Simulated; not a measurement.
# TmSe, PBE: a self-consistent calculation at fixed positions

Program: an electronic-structure code (development build), plane waves with its own PAW datasets. The cell is a known structure type with other elements put in, at an estimated volume. It was generated, and needn't be a real material.

## Input

Lengths are in Å, energies in eV and positions fractional. Keys for the starting density, mixing and convergence are left out.

```yaml
crystal:
  lattice:
    - [0.0, 2.771262, 2.771262]
    - [2.771262, 0.0, 2.771262]
    - [2.771262, 2.771262, 0.0]
  atoms:
    - { symbol: Tm, position: [0.0, 0.0, 0.0] }
    - { symbol: Se, position: [0.5, 0.5, 0.5] }
kpoints:
  mp_grid: { grid: [6, 6, 6], shift: [0.0, 0.0, 0.0] }
magnetization:
  spin_polarized: false
scf:
  occupations: { method: fermi_dirac, width: 0.0333 }
  lower_state_search: "off"
hamiltonian:
  pseudopotentials: { kind: paw }
  xc: pbe
basis:
  ecutwfc: 420
```

## Result

- Free energy: -18384.0114 eV per cell, -9192.0057 eV per atom (its zero depends on the PAW datasets)
- Energy extrapolated to zero smearing: -18383.9804 eV per cell
- Valence electrons: 39
- k-points at the start of the run: 16
- Spin: not polarised

Electrons near each atom are the smooth valence density's integral over a sphere (radii in Å: Tm 1.40, Se 1.40). The spheres may overlap, only waves up to 11 Å⁻¹ are summed, and the values aren't ionic charges.

| Atom | Electrons |
|---|---|
| Tm 1 | 21.02 |
| Se 2 | 15.30 |

Long-wave Fourier components of the smooth valence density, as its integral over the cell times exp(-iG·r), in electrons:

| h k l | d, Å | Re | Im |
|---|---|---|---|
| 0 0 1 | 3.200 | 4.99 | 0.00 |
| 0 1 0 | 3.200 | 4.99 | 0.00 |
| 1 0 0 | 3.200 | 4.99 | 0.00 |
| 1 1 1 | 3.200 | 4.99 | 0.00 |
| 0 1 1 | 2.771 | 25.4 | 0.00 |
| 1 0 1 | 2.771 | 25.4 | 0.00 |
| 1 1 0 | 2.771 | 25.4 | 0.00 |
| 0 1 -1 | 1.960 | 19.0 | 0.00 |
| 1 0 -1 | 1.960 | 19.0 | 0.00 |
| 1 1 2 | 1.960 | 19.0 | 0.00 |
| 1 -1 0 | 1.960 | 19.0 | 0.00 |
| 1 2 1 | 1.960 | 19.0 | 0.00 |
| 2 1 1 | 1.960 | 19.0 | 0.00 |
| 0 1 2 | 1.671 | 3.17 | 0.00 |

This state isn't known to be the ground state.
